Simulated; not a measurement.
# Ti2As2Te2, PBE: a self-consistent calculation at fixed positions

Program: an electronic-structure code (development build), plane waves with its own PAW datasets. The cell is disordered. It was generated, and needn't be a real material.

## Input

Lengths are in Å, energies in eV and positions fractional. Keys for the starting density, mixing and convergence are left out.

```yaml
crystal:
  lattice:
    - [5.764581, 1.189937, -0.03136]
    - [0.195385, 4.304157, 0.008472]
    - [-1.06497, 1.077389, 5.197625]
  atoms:
    - { symbol: Ti, position: [0.404982, 0.569463, 0.205322] }
    - { symbol: Ti, position: [0.930119, 0.259274, 0.258591] }
    - { symbol: As, position: [0.938982, 0.828148, 0.935529] }
    - { symbol: As, position: [0.256118, 0.755826, 0.625506] }
    - { symbol: Te, position: [0.636095, 0.915064, 0.516411] }
    - { symbol: Te, position: [0.212561, 0.217359, 0.870004] }
kpoints:
  mp_grid: { grid: [3, 5, 4], shift: [0.5, 0.5, 0.0] }
magnetization:
  spin_polarized: false
scf:
  occupations: { method: fermi_dirac }
  lower_state_search: "off"
hamiltonian:
  pseudopotentials: { kind: paw }
  xc: pbe
basis:
  ecutwfc: 420
```

## Result

- Free energy: -28668.9220 eV per cell, -4778.1537 eV per atom (its zero depends on the PAW datasets)
- Energy extrapolated to zero smearing: -28668.8092 eV per cell
- Valence electrons: 86
- k-points at the start of the run: 31
- Spin: not polarised

Electrons near each atom are the smooth valence density's integral over a sphere (radii in Å: Ti 1.40, As 1.40, Te 1.40). The spheres may overlap, only waves up to 11 Å⁻¹ are summed, and the values aren't ionic charges.

| Atom | Electrons |
|---|---|
| Ti 1 | 10.84 |
| Ti 2 | 10.72 |
| As 3 | 14.30 |
| As 4 | 14.35 |
| Te 5 | 14.26 |
| Te 6 | 14.37 |

Long-wave Fourier components of the smooth valence density, as its integral over the cell times exp(-iG·r), in electrons:

| h k l | d, Å | Re | Im |
|---|---|---|---|
| 1 0 0 | 5.571 | 6.76 | -12.5 |
| 0 0 1 | 5.189 | 0.97 | 5.60 |
| 1 0 -1 | 4.285 | 4.60 | -10.2 |
| 0 1 0 | 4.053 | 9.81 | 11.6 |
| 1 1 0 | 3.840 | 3.62 | 2.82 |
| 0 1 1 | 3.649 | -14.9 | 2.49 |
| 1 0 1 | 3.445 | 27.7 | -0.85 |
| 1 1 1 | 3.212 | -7.86 | -4.92 |
| 1 1 -1 | 2.975 | 5.08 | 13.8 |
| 1 -1 -1 | 2.915 | 9.45 | -15.5 |
| 1 -1 0 | 2.906 | 5.44 | 15.2 |
| 0 1 -1 | 2.876 | 4.20 | -19.1 |
| 2 0 0 | 2.785 | -4.87 | 6.21 |
| 2 0 -1 | 2.709 | -2.45 | 28.8 |

This state isn't known to be the ground state.
